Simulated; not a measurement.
# Pb2Br2F2, r2SCAN: a self-consistent calculation at fixed positions

Program: an electronic-structure code (development build), plane waves with its own PAW datasets. The cell matches entry 1010469 of the Crystallography Open Database, at 1.024 times its volume per atom.

## Input

Lengths are in Å, energies in eV and positions fractional. Keys for the starting density, mixing and convergence are left out.

```yaml
crystal:
  lattice:
    - [4.213383, 0.0, 0.0]
    - [0.0, 4.213383, 0.0]
    - [0.0, 0.0, 7.650617]
  atoms:
    - { symbol: Pb, position: [0.0, 0.5, 0.195] }
    - { symbol: Pb, position: [0.5, 0.0, 0.805] }
    - { symbol: Br, position: [0.0, 0.5, 0.65] }
    - { symbol: Br, position: [0.5, 0.0, 0.35] }
    - { symbol: F, position: [0.5, 0.5, 0.0] }
    - { symbol: F, position: [0.0, 0.0, 0.0] }
kpoints:
  mp_grid: { grid: [4, 4, 3], shift: [0.5, 0.5, 0.5] }
magnetization:
  spin_polarized: false
scf:
  occupations: { method: fermi_dirac }
  lower_state_search: "off"
hamiltonian:
  pseudopotentials: { kind: paw }
  xc: r2scan
basis:
  ecutwfc: 500
```

## Result

- Free energy: -31052.2814 eV per cell, -5175.3802 eV per atom (its zero depends on the PAW datasets)
- Energy extrapolated to zero smearing: -31052.2814 eV per cell
- Valence electrons: 56
- k-points at the start of the run: 6
- Spin: not polarised

Electrons near each atom are the smooth valence density's integral over a sphere (radii in Å: Pb 1.40, Br 1.40, F 0.96). The spheres may overlap, only waves up to 11 Å⁻¹ are summed, and the values aren't ionic charges.

| Atom | Electrons |
|---|---|
| Pb 1 | 11.70 |
| Pb 2 | 11.70 |
| Br 3 | 6.10 |
| Br 4 | 6.10 |
| F 5 | 6.70 |
| F 6 | 6.70 |

Long-wave Fourier components of the smooth valence density, as its integral over the cell times exp(-iG·r), in electrons:

| h k l | d, Å | Re | Im |
|---|---|---|---|
| 0 0 1 | 7.651 | 14.7 | 0.00 |
| 0 0 2 | 3.825 | -4.41 | 0.00 |
| 0 1 1 | 3.691 | 0.00 | 10.3 |
| 0 1 -1 | 3.691 | 0.00 | -10.3 |
| 1 0 1 | 3.691 | 0.00 | -10.3 |
| 1 0 -1 | 3.691 | 0.00 | 10.3 |
| 1 1 0 | 2.979 | -9.45 | 0.00 |
| 1 -1 0 | 2.979 | -9.45 | 0.00 |
| 0 1 2 | 2.832 | 0.00 | 13.8 |
| 0 1 -2 | 2.832 | 0.00 | -13.8 |
| 1 0 2 | 2.832 | 0.00 | -13.8 |
| 1 0 -2 | 2.832 | 0.00 | 13.8 |
| 1 1 1 | 2.776 | 8.82 | 0.00 |
| 1 1 -1 | 2.776 | 8.82 | 0.00 |

This state isn't known to be the ground state.
